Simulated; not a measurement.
# Ru2I6, PBE: a self-consistent calculation at fixed positions

Program: an electronic-structure code (development build), plane waves with its own PAW datasets. The cell is a known structure type with other elements put in, then strained and with its atoms displaced. It was generated, and needn't be a real material.

## Input

Lengths are in Å, energies in eV and positions fractional. Keys for the starting density, mixing and convergence are left out.

```yaml
crystal:
  lattice:
    - [7.167271, -0.017992, 0.158894]
    - [-3.599217, 6.182169, -0.149748]
    - [0.1435, -0.073313, 6.327588]
  atoms:
    - { symbol: Ru, position: [0.9942, 0.990863, 0.002002] }
    - { symbol: Ru, position: [0.997543, 0.997603, 0.503849] }
    - { symbol: I, position: [0.309772, 0.305358, 0.251087] }
    - { symbol: I, position: [0.994019, 0.307047, 0.748461] }
    - { symbol: I, position: [0.687694, 0.003016, 0.245808] }
    - { symbol: I, position: [0.688578, 0.687071, 0.749775] }
    - { symbol: I, position: [0.010983, 0.697615, 0.256068] }
    - { symbol: I, position: [0.315103, 0.000709, 0.752105] }
kpoints:
  mp_grid: { grid: [3, 3, 3], shift: [0.5, 0.0, 0.0] }
magnetization:
  spin_polarized: false
scf:
  occupations: { method: fermi_dirac }
  lower_state_search: "off"
hamiltonian:
  pseudopotentials: { kind: paw }
  xc: pbe
basis:
  ecutwfc: 420
```

## Result

- Free energy: -56835.2765 eV per cell, -7104.4096 eV per atom (its zero depends on the PAW datasets)
- Energy extrapolated to zero smearing: -56835.1484 eV per cell
- Valence electrons: 134
- k-points at the start of the run: 14
- Spin: not polarised

Electrons near each atom are the smooth valence density's integral over a sphere (radii in Å: Ru 1.40, I 1.40). The spheres may overlap, only waves up to 11 Å⁻¹ are summed, and the values aren't ionic charges.

| Atom | Electrons |
|---|---|
| Ru 1 | 14.99 |
| Ru 2 | 15.01 |
| I 3 | 15.08 |
| I 4 | 15.08 |
| I 5 | 15.07 |
| I 6 | 15.09 |
| I 7 | 15.09 |
| I 8 | 15.06 |

Long-wave Fourier components of the smooth valence density, as the integral over the cell of the density times exp(-iG·r), in electrons:

| h k l | d, Å | Re | Im |
|---|---|---|---|
| 0 0 1 | 6.322 | -0.24 | 0.18 |
| 1 -1 0 | 6.206 | 34.4 | -0.85 |
| 1 0 0 | 6.183 | 35.0 | 0.30 |
| 0 1 0 | 6.172 | 36.8 | 0.55 |
| 1 -1 1 | 4.544 | -0.42 | 0.47 |
| 1 0 1 | 4.482 | -2.37 | 0.36 |
| 0 1 -1 | 4.467 | 0.68 | 1.03 |
| 0 1 1 | 4.367 | 0.79 | -0.55 |
| 1 0 -1 | 4.361 | 0.79 | 0.66 |
| 1 -1 -1 | 4.322 | 0.27 | 0.00 |
| 2 -1 0 | 3.581 | -12.6 | 0.72 |
| 1 -2 0 | 3.574 | -12.4 | -1.06 |
| 1 1 0 | 3.561 | -10.2 | 1.25 |
| 2 -1 1 | 3.177 | -53.9 | 1.00 |

This state isn't known to be the ground state.
